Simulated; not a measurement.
# Dy2Cl7TeSe3Co3, PBE: a self-consistent calculation at fixed positions

Program: an electronic-structure code (development build), plane waves with its own PAW datasets. The cell is a stack of two films. It was generated, and needn't be a real material.

## Input

Lengths are in Å, energies in eV and positions fractional. Keys for the starting density, mixing and convergence are left out.

```yaml
crystal:
  lattice:
    - [8.128812, 0.097758, -0.168582]
    - [0.447692, 5.037672, -0.028658]
    - [-0.213365, -0.041876, 9.877576]
  atoms:
    - { symbol: Dy, position: [0.207722, 0.089307, 0.179318] }
    - { symbol: Dy, position: [0.727476, 0.565994, 0.355684] }
    - { symbol: Cl, position: [0.830271, 0.072106, 0.201511] }
    - { symbol: Cl, position: [0.049162, 0.591293, 0.047387] }
    - { symbol: Cl, position: [0.444722, 0.083795, 0.375393] }
    - { symbol: Cl, position: [0.118805, 0.555739, 0.338703] }
    - { symbol: Cl, position: [0.878263, 0.080642, 0.490511] }
    - { symbol: Cl, position: [0.488126, 0.58884, 0.152027] }
    - { symbol: Te, position: [0.898809, 0.373667, 0.634389] }
    - { symbol: Cl, position: [0.211672, 0.677945, 0.627379] }
    - { symbol: Se, position: [0.376225, 0.107767, 0.864702] }
    - { symbol: Se, position: [0.616327, 0.60361, 0.645744] }
    - { symbol: Se, position: [0.868056, 0.107602, 0.852853] }
    - { symbol: Co, position: [0.13434, 0.918184, 0.898091] }
    - { symbol: Co, position: [0.412124, 0.346886, 0.622349] }
    - { symbol: Co, position: [0.641478, 0.924955, 0.828924] }
kpoints:
  mp_grid: { grid: [3, 4, 2], shift: [0.5, 0.0, 0.5] }
magnetization:
  spin_polarized: false
scf:
  occupations: { method: fermi_dirac }
  lower_state_search: "off"
hamiltonian:
  pseudopotentials: { kind: paw }
  xc: pbe
basis:
  ecutwfc: 420
```

## Result

- Free energy: -67534.3334 eV per cell, -4220.8958 eV per atom (its zero depends on the PAW datasets)
- Energy extrapolated to zero smearing: -67533.2859 eV per cell
- Valence electrons: 204
- k-points at the start of the run: 12
- Spin: not polarised

Electrons near each atom are the smooth valence density's integral over a sphere (radii in Å: Dy 1.40, Cl 1.28, Te 1.40, Se 1.40, Co 1.39). The spheres may overlap, only waves up to 11 Å⁻¹ are summed, and the values aren't ionic charges.

| Atom | Electrons |
|---|---|
| Dy 1 | 17.69 |
| Dy 2 | 17.75 |
| Cl 3 | 6.20 |
| Cl 4 | 6.19 |
| Cl 5 | 6.20 |
| Cl 6 | 6.21 |
| Cl 7 | 6.50 |
| Cl 8 | 6.19 |
| Te 9 | 14.46 |
| Cl 10 | 6.20 |
| Se 11 | 14.99 |
| Se 12 | 15.23 |
| Se 13 | 15.22 |
| Co 14 | 16.47 |
| Co 15 | 16.41 |
| Co 16 | 16.65 |

Long-wave Fourier components of the smooth valence density, as its integral over the cell times exp(-iG·r), in electrons:

| h k l | d, Å | Re | Im |
|---|---|---|---|
| 0 0 1 | 9.871 | -1.33 | 31.4 |
| 1 0 0 | 8.083 | -3.55 | 6.41 |
| 1 0 -1 | 6.385 | 24.9 | -11.2 |
| 1 0 1 | 6.131 | 3.77 | -36.3 |
| 0 1 0 | 5.032 | 15.7 | -13.2 |
| 0 0 2 | 4.935 | -27.1 | 10.2 |
| 0 1 -1 | 4.497 | 47.6 | -9.38 |
| 1 1 0 | 4.478 | 0.24 | -23.7 |
| 0 1 1 | 4.469 | 58.8 | 17.5 |
| 1 0 -2 | 4.292 | 27.7 | -14.3 |
| 1 0 2 | 4.137 | -5.60 | -1.65 |
| 1 1 -1 | 4.124 | 16.4 | -2.77 |
| 1 -1 0 | 4.092 | 21.1 | -17.5 |
| 2 0 0 | 4.042 | -15.4 | -0.74 |

This state isn't known to be the ground state.
